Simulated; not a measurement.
# Ti2O4, PBE0: a self-consistent calculation at fixed positions

Program: an electronic-structure code (development build), plane waves with its own PAW datasets. The cell is strained, with displaced atoms. It was generated, and needn't be a real material.

## Input

Lengths are in Å, energies in eV and positions fractional. Keys for the starting density, mixing and convergence are left out.

```yaml
crystal:
  lattice:
    - [-1.88635796, 1.94011067, 4.73241356]
    - [2.03630021, -1.90453545, 4.77787175]
    - [1.89453208, 1.91270958, -4.71827325]
  atoms:
    - { symbol: Ti, position: [0.00795964, 0.96957572, 0.00810112], spin: 1.0 }
    - { symbol: Ti, position: [0.74092147, 0.26694045, 0.51605928], spin: 1.0 }
    - { symbol: O, position: [0.17862425, 0.19872291, 0.0284929] }
    - { symbol: O, position: [0.93257536, 0.38917535, 0.48630072] }
    - { symbol: O, position: [0.5869829, 0.08798064, 0.51792796] }
    - { symbol: O, position: [0.83567547, 0.85033014, 0.04217941] }
kpoints:
  mp_grid: { grid: [3, 3, 4], shift: [0, 0, 0] }
magnetization:
  spin_polarized: true
scf:
  occupations: { method: fermi_dirac }
hamiltonian:
  pseudopotentials: { kind: paw }
  xc: pbe0
basis:
  ecutwfc: 420
```

## Result

The hybrid ran on the mesh above. Its free energy and density were then corrected to a 5×5×6 mesh, by adding the change that a PBE run showed between the two meshes.

- Free energy: -7270.0100 eV per cell, -1211.6683 eV per atom (its zero depends on the PAW datasets)
- Valence electrons: 48
- k-points at the start of the run: 19
- Spin: collinear, with every site's spin moment under 0.01 μB

Electrons near each atom are the smooth valence density's integral over a sphere (radii in Å: Ti 1.40, O 0.95). The spheres may overlap, only waves up to 11 Å⁻¹ are summed, and the values aren't ionic charges.

| Atom | Electrons |
|---|---|
| Ti 1 | 12.89 |
| Ti 2 | 13.38 |
| O 3 | 5.86 |
| O 4 | 5.99 |
| O 5 | 6.00 |
| O 6 | 6.07 |

Long-wave Fourier components of the smooth valence density, as its integral over the cell times exp(-iG·r), in electrons:

| h k l | d, Å | Re | Im |
|---|---|---|---|
| 1 1 -1 | 4.753 | -0.94 | 1.21 |
| 0 1 0 | 3.672 | 12.1 | -13.3 |
| 1 0 -1 | 3.592 | 13.4 | -11.0 |
| 1 0 0 | 3.580 | 12.6 | 12.0 |
| 0 1 -1 | 3.562 | 11.6 | 15.1 |
| 0 0 1 | 2.756 | -0.17 | -1.45 |
| 1 -1 0 | 2.745 | -0.02 | -0.63 |
| 1 2 -1 | 2.505 | -1.08 | 1.43 |
| 2 1 -1 | 2.456 | -0.94 | 2.96 |
| 1 2 -2 | 2.439 | -2.80 | 3.66 |
| 2 1 -2 | 2.430 | -3.06 | -2.17 |
| 1 1 0 | 2.413 | 4.08 | 1.37 |
| 0 2 -1 | 2.394 | 3.45 | 1.73 |
| 2 2 -2 | 2.377 | 5.53 | 2.47 |

This state isn't known to be the ground state. A hybrid can settle in a wrong state on a partly filled d or f shell, so these values are doubtful.
